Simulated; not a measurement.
# O8Se4, r2SCAN: a self-consistent calculation at fixed positions

Program: an electronic-structure code (development build), plane waves with its own PAW datasets. The cell is disordered. It was generated, and needn't be a real material.

## Input

Lengths are in Å, energies in eV and positions fractional. Keys for the starting density, mixing and convergence are left out.

```yaml
crystal:
  lattice:
    - [5.533247, 0.113465, 0.163956]
    - [-0.445544, 5.574241, 0.107318]
    - [-0.554295, -0.091278, 5.942622]
  atoms:
    - { symbol: O, position: [0.619617, 0.029257, 0.489417] }
    - { symbol: O, position: [0.582168, 0.67282, 0.732382] }
    - { symbol: O, position: [0.332894, 0.58812, 0.990114] }
    - { symbol: O, position: [0.608629, 0.413682, 0.470676] }
    - { symbol: O, position: [0.67691, 0.422174, 0.001123] }
    - { symbol: O, position: [0.045376, 0.366563, 0.123593] }
    - { symbol: O, position: [0.333928, 0.665697, 0.351996] }
    - { symbol: O, position: [0.980204, 0.574174, 0.806396] }
    - { symbol: Se, position: [0.879869, 0.023219, 0.863931] }
    - { symbol: Se, position: [0.878665, 0.741926, 0.291052] }
    - { symbol: Se, position: [0.404206, 0.039587, 0.076579] }
    - { symbol: Se, position: [0.192907, 0.186696, 0.501755] }
kpoints:
  mp_grid: { grid: [3, 3, 3], shift: [0.5, 0.0, 0.5] }
magnetization:
  spin_polarized: false
scf:
  occupations: { method: fermi_dirac }
  lower_state_search: "off"
hamiltonian:
  pseudopotentials: { kind: paw }
  xc: r2scan
basis:
  ecutwfc: 500
```

## Result

- Free energy: -26419.0499 eV per cell, -2201.5875 eV per atom (its zero depends on the PAW datasets)
- Energy extrapolated to zero smearing: -26418.8581 eV per cell
- Valence electrons: 112
- k-points at the start of the run: 14
- Spin: not polarised

Electrons near each atom are the smooth valence density's integral over a sphere (radii in Å: O 0.95, Se 1.40). The spheres may overlap, only waves up to 11 Å⁻¹ are summed, and the values aren't ionic charges.

| Atom | Electrons |
|---|---|
| O 1 | 5.24 |
| O 2 | 5.14 |
| O 3 | 5.13 |
| O 4 | 5.16 |
| O 5 | 5.18 |
| O 6 | 5.23 |
| O 7 | 5.19 |
| O 8 | 5.17 |
| Se 9 | 14.37 |
| Se 10 | 14.31 |
| Se 11 | 14.38 |
| Se 12 | 14.37 |

Long-wave Fourier components of the smooth valence density, as its integral over the cell times exp(-iG·r), in electrons:

| h k l | d, Å | Re | Im |
|---|---|---|---|
| 0 0 1 | 5.957 | 6.00 | -8.06 |
| 0 1 0 | 5.583 | 9.24 | 0.05 |
| 1 0 0 | 5.516 | 3.34 | 2.64 |
| 1 0 -1 | 4.181 | 7.80 | 1.29 |
| 0 1 1 | 4.089 | 8.42 | 5.60 |
| 0 1 -1 | 4.058 | -3.03 | 0.75 |
| 1 -1 0 | 4.043 | 12.6 | -2.78 |
| 1 0 1 | 3.926 | -7.43 | 6.75 |
| 1 1 0 | 3.815 | -12.9 | -0.31 |
| 1 -1 -1 | 3.429 | -1.06 | -3.13 |
| 1 1 -1 | 3.270 | 3.65 | -11.8 |
| 1 -1 1 | 3.268 | -28.4 | 6.99 |
| 1 1 1 | 3.158 | 7.94 | 16.1 |
| 0 0 2 | 2.978 | 14.1 | 11.0 |

This state isn't known to be the ground state.
